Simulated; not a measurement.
# V4Dy2Li2, PBE: a self-consistent calculation at fixed positions

Program: an electronic-structure code (development build), plane waves with its own PAW datasets. The cell is a known structure type with other elements put in, at an estimated volume. It was generated, and needn't be a real material.

## Input

Lengths are in Å, energies in eV and positions fractional. Keys for the starting density, mixing and convergence are left out.

```yaml
crystal:
  lattice:
    - [3.89802945, 0.0, 0.0]
    - [1.94901473, -7.92233915, 0.0]
    - [0.0, 0.0, -3.96730868]
  atoms:
    - { symbol: V, position: [0.459, 0.082, 0.75] }
    - { symbol: V, position: [0.541, 0.918, 0.25] }
    - { symbol: Dy, position: [0.099, 0.802, 0.75] }
    - { symbol: Dy, position: [0.901, 0.198, 0.25] }
    - { symbol: V, position: [0.754, 0.492, 0.75] }
    - { symbol: V, position: [0.246, 0.508, 0.25] }
    - { symbol: Li, position: [0.316, 0.368, 0.75] }
    - { symbol: Li, position: [0.684, 0.632, 0.25] }
kpoints:
  mp_grid: { grid: [5, 3, 5], shift: [0.0, 0.0, 0.0] }
magnetization:
  spin_polarized: true
scf:
  occupations: { method: fermi_dirac, width: 0.1155 }
hamiltonian:
  pseudopotentials: { kind: paw }
  xc: pbe
basis:
  ecutwfc: 420
```

## Result

- Free energy: -33262.2797 eV per cell, -4157.7850 eV per atom (its zero depends on the PAW datasets)
- Energy extrapolated to zero smearing: -33261.9165 eV per cell
- Valence electrons: 98
- k-points at the start of the run: 38 (the crystal's symmetry wasn't imposed)
- Spin: collinear
- Total spin moment of the cell: about 9.3 μB

Electrons near each atom are the smooth valence density's integral over a sphere (radii in Å: V 1.40, Dy 1.40, Li 1.40). The spheres may overlap, only waves up to 11 Å⁻¹ are summed, and the values aren't ionic charges. The spin moments are the program's own, from other spheres that don't overlap.

| Atom | Electrons | Spin moment, μB |
|---|---|---|
| V 1 | 12.43 | -0.41 |
| V 2 | 12.43 | 0.13 |
| Dy 3 | 18.01 | 4.85 |
| Dy 4 | 18.01 | 4.85 |
| V 5 | 12.29 | 1.13 |
| V 6 | 12.29 | -1.23 |
| Li 7 | 4.01 | 0.00 |
| Li 8 | 4.01 | -0.01 |

Long-wave Fourier components of the smooth valence density, as its integral over the cell times exp(-iG·r), in electrons:

| h k l | d, Å | Re | Im |
|---|---|---|---|
| 0 1 0 | 7.922 | 5.01 | 0.00 |
| 0 2 0 | 3.961 | 5.96 | 0.00 |
| 1 1 0 | 3.785 | 3.67 | 0.00 |
| 1 0 0 | 3.785 | 3.67 | 0.00 |
| 0 1 1 | 3.547 | -13.4 | 0.00 |
| 0 1 -1 | 3.547 | 13.4 | 0.00 |
| 1 2 0 | 3.136 | -17.6 | 0.00 |
| 1 -1 0 | 3.136 | -17.6 | 0.00 |
| 0 2 1 | 2.803 | -6.21 | 0.00 |
| 0 2 -1 | 2.803 | 6.21 | 0.00 |
| 1 1 1 | 2.739 | -5.37 | 0.00 |
| 1 1 -1 | 2.739 | 5.37 | 0.00 |
| 1 0 1 | 2.739 | 5.37 | 0.00 |
| 1 0 -1 | 2.739 | -5.37 | 0.00 |

This state isn't known to be the ground state. An open f shell has many self-consistent states, and a run often ends in a higher one.
